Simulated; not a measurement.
# In2Na2, r2SCAN: a self-consistent calculation at fixed positions

Program: an electronic-structure code (development build), plane waves with its own PAW datasets. The cell matches entry 1538895 of the Crystallography Open Database, at 1.035 times its volume per atom.

## Input

Lengths are in Å, energies in eV and positions fractional. Keys for the starting density, mixing and convergence are left out.

```yaml
crystal:
  lattice:
    - [0.0, 3.707755, 3.707755]
    - [3.707755, 0.0, 3.707755]
    - [3.707755, 3.707755, 0.0]
  atoms:
    - { symbol: In, position: [0.5, 0.5, 0.5] }
    - { symbol: In, position: [0.75, 0.75, 0.75] }
    - { symbol: Na, position: [0.0, 0.0, 0.0] }
    - { symbol: Na, position: [0.25, 0.25, 0.25] }
kpoints:
  mp_grid: { grid: [4, 4, 4], shift: [0.0, 0.0, 0.0] }
magnetization:
  spin_polarized: false
scf:
  occupations: { method: cold, width: 0.0192 }
  lower_state_search: "off"
hamiltonian:
  pseudopotentials: { kind: paw }
  xc: r2scan
basis:
  ecutwfc: 500
```

## Result

- Free energy: -14201.6183 eV per cell, -3550.4046 eV per atom (its zero depends on the PAW datasets)
- Energy extrapolated to zero smearing: -14201.6182 eV per cell
- Valence electrons: 44
- k-points at the start of the run: 8
- Spin: not polarised

Electrons near each atom are the smooth valence density's integral over a sphere (radii in Å: In 1.40, Na 1.40). The spheres may overlap, only waves up to 11 Å⁻¹ are summed, and the values aren't ionic charges.

| Atom | Electrons |
|---|---|
| In 1 | 11.41 |
| In 2 | 11.41 |
| Na 3 | 8.25 |
| Na 4 | 8.25 |

Long-wave Fourier components of the smooth valence density, as its integral over the cell times exp(-iG·r), in electrons:

| h k l | d, Å | Re | Im |
|---|---|---|---|
| 0 0 1 | 4.281 | -2.29 | 2.29 |
| 0 1 0 | 4.281 | -2.29 | 2.29 |
| 1 0 0 | 4.281 | -2.29 | 2.29 |
| 1 1 1 | 4.281 | -2.29 | -2.29 |
| 0 1 -1 | 2.622 | 25.7 | 0.00 |
| 1 0 -1 | 2.622 | 25.7 | 0.00 |
| 1 1 2 | 2.622 | 25.7 | 0.00 |
| 1 2 1 | 2.622 | 25.7 | 0.00 |
| 1 -1 0 | 2.622 | 25.7 | 0.00 |
| 2 1 1 | 2.622 | 25.7 | 0.00 |
| 0 1 2 | 2.236 | 0.31 | 0.31 |
| 0 2 1 | 2.236 | 0.31 | 0.31 |
| 1 0 2 | 2.236 | 0.31 | 0.31 |
| 1 1 -1 | 2.236 | 0.31 | -0.31 |

This state isn't known to be the ground state.
